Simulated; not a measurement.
# O6Sr2CdW, BLYP: a self-consistent calculation at fixed positions

Program: an electronic-structure code (development build), plane waves with its own PAW datasets. The cell is a known structure type with other elements put in, then strained and with its atoms displaced. It was generated, and needn't be a real material.

## Input

Lengths are in Å, energies in eV and positions fractional. Keys for the starting density, mixing and convergence are left out.

```yaml
crystal:
  lattice:
    - [-0.010609, 5.579246, 0.079329]
    - [5.523462, -0.010609, -0.071738]
    - [2.812033, 2.722828, -4.299092]
  atoms:
    - { symbol: O, position: [0.248838, 0.275792, 0.511568] }
    - { symbol: O, position: [0.775105, 0.760774, 0.443606] }
    - { symbol: Sr, position: [0.756752, 0.264548, 0.47326] }
    - { symbol: Sr, position: [0.242686, 0.720042, 0.549129] }
    - { symbol: O, position: [0.258967, 0.185498, 0.032109] }
    - { symbol: O, position: [0.201593, 0.698114, 0.027666] }
    - { symbol: O, position: [0.687959, 0.815461, 0.976434] }
    - { symbol: O, position: [0.763072, 0.275349, 0.018657] }
    - { symbol: Cd, position: [0.484501, 0.503106, 0.991417] }
    - { symbol: W, position: [0.017591, 0.970085, 0.998312] }
kpoints:
  mp_grid: { grid: [4, 4, 4], shift: [0.5, 0.0, 0.5] }
magnetization:
  spin_polarized: false
scf:
  occupations: { method: fermi_dirac }
  lower_state_search: "off"
hamiltonian:
  pseudopotentials: { kind: paw }
  xc: blyp
basis:
  ecutwfc: 420
```

## Result

- Free energy: -29214.3509 eV per cell, -2921.4351 eV per atom (its zero depends on the PAW datasets)
- Energy extrapolated to zero smearing: -29214.3503 eV per cell
- Valence electrons: 90
- k-points at the start of the run: 32
- Spin: not polarised

Electrons near each atom are the smooth valence density's integral over a sphere (radii in Å: O 0.95, Sr 1.40, Cd 1.40, W 1.40). The spheres may overlap, only waves up to 11 Å⁻¹ are summed, and the values aren't ionic charges.

| Atom | Electrons |
|---|---|
| O 1 | 5.67 |
| O 2 | 5.73 |
| Sr 3 | 8.05 |
| Sr 4 | 8.03 |
| O 5 | 5.77 |
| O 6 | 5.91 |
| O 7 | 5.70 |
| O 8 | 5.70 |
| Cd 9 | 19.60 |
| W 10 | 13.06 |

Long-wave Fourier components of the smooth valence density, as its integral over the cell times exp(-iG·r), in electrons:

| h k l | d, Å | Re | Im |
|---|---|---|---|
| 1 0 0 | 4.742 | -5.25 | -2.78 |
| 0 1 1 | 4.702 | -4.98 | 1.51 |
| 1 0 1 | 4.620 | -4.70 | -4.02 |
| 0 1 0 | 4.593 | -7.35 | 1.76 |
| 0 0 1 | 4.301 | 23.9 | -1.43 |
| 1 -1 0 | 3.931 | 20.2 | 1.26 |
| 1 1 1 | 3.918 | 21.7 | 1.57 |
| 1 -1 -1 | 2.958 | 19.6 | -0.24 |
| 1 1 0 | 2.898 | 19.2 | 3.77 |
| 1 1 2 | 2.894 | 19.5 | -0.21 |
| 1 -1 1 | 2.847 | 16.0 | -0.32 |
| 2 0 1 | 2.789 | 21.1 | -1.63 |
| 0 2 1 | 2.761 | 20.7 | 2.23 |
| 1 0 -1 | 2.580 | -9.24 | -0.52 |

This state isn't known to be the ground state.
